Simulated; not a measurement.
# Ba2Cr2S4, PBE: a self-consistent calculation at fixed positions

Program: an electronic-structure code (development build), plane waves with its own PAW datasets. The cell matches entry 4321901 of the Crystallography Open Database, at 1.009 times its volume per atom.

## Input

Lengths are in Å, energies in eV and positions fractional. Keys for the starting density, mixing and convergence are left out.

```yaml
crystal:
  lattice:
    - [4.273676, 0.0, 0.0]
    - [0.0, 4.809114, 0.0]
    - [0.0, 0.0, 9.47188]
  atoms:
    - { symbol: Ba, position: [0.25, 0.75, 0.32245] }
    - { symbol: Ba, position: [0.75, 0.25, 0.67755] }
    - { symbol: Cr, position: [0.75, 0.25, 0.0906] }
    - { symbol: Cr, position: [0.25, 0.75, 0.9094] }
    - { symbol: S, position: [0.75, 0.75, 0.0557] }
    - { symbol: S, position: [0.25, 0.25, 0.9443] }
    - { symbol: S, position: [0.75, 0.25, 0.3473] }
    - { symbol: S, position: [0.25, 0.75, 0.6527] }
kpoints:
  mp_grid: { grid: [4, 4, 2], shift: [0.0, 0.0, 0.0] }
magnetization:
  spin_polarized: false
scf:
  occupations: { method: fermi_dirac }
  lower_state_search: "off"
hamiltonian:
  pseudopotentials: { kind: paw }
  xc: pbe
basis:
  ecutwfc: 420
```

## Result

- Free energy: -22270.4647 eV per cell, -2783.8081 eV per atom (its zero depends on the PAW datasets)
- Energy extrapolated to zero smearing: -22270.2355 eV per cell
- Valence electrons: 72
- k-points at the start of the run: 18
- Spin: not polarised

Electrons near each atom are the smooth valence density's integral over a sphere (radii in Å: Ba 1.40, Cr 1.40, S 1.32). The spheres may overlap, only waves up to 11 Å⁻¹ are summed, and the values aren't ionic charges.

| Atom | Electrons |
|---|---|
| Ba 1 | 7.36 |
| Ba 2 | 7.36 |
| Cr 3 | 13.19 |
| Cr 4 | 13.19 |
| S 5 | 5.40 |
| S 6 | 5.40 |
| S 7 | 5.34 |
| S 8 | 5.34 |

Long-wave Fourier components of the smooth valence density, as its integral over the cell times exp(-iG·r), in electrons:

| h k l | d, Å | Re | Im |
|---|---|---|---|
| 0 0 1 | 9.472 | 18.7 | 0.00 |
| 0 0 2 | 4.736 | 5.79 | 0.00 |
| 0 1 1 | 4.288 | -6.11 | 0.00 |
| 0 1 -1 | 4.288 | 6.11 | 0.00 |
| 1 0 1 | 3.896 | 11.4 | 0.00 |
| 1 0 -1 | 3.896 | -11.4 | 0.00 |
| 0 1 2 | 3.374 | -14.6 | 0.00 |
| 0 1 -2 | 3.374 | 14.6 | 0.00 |
| 1 1 0 | 3.195 | 27.2 | 0.00 |
| 1 -1 0 | 3.195 | -27.2 | 0.00 |
| 1 0 2 | 3.173 | 21.8 | 0.00 |
| 1 0 -2 | 3.173 | -21.8 | 0.00 |
| 0 0 3 | 3.157 | 13.2 | 0.00 |
| 1 1 1 | 3.027 | 4.62 | 0.00 |

This state isn't known to be the ground state.
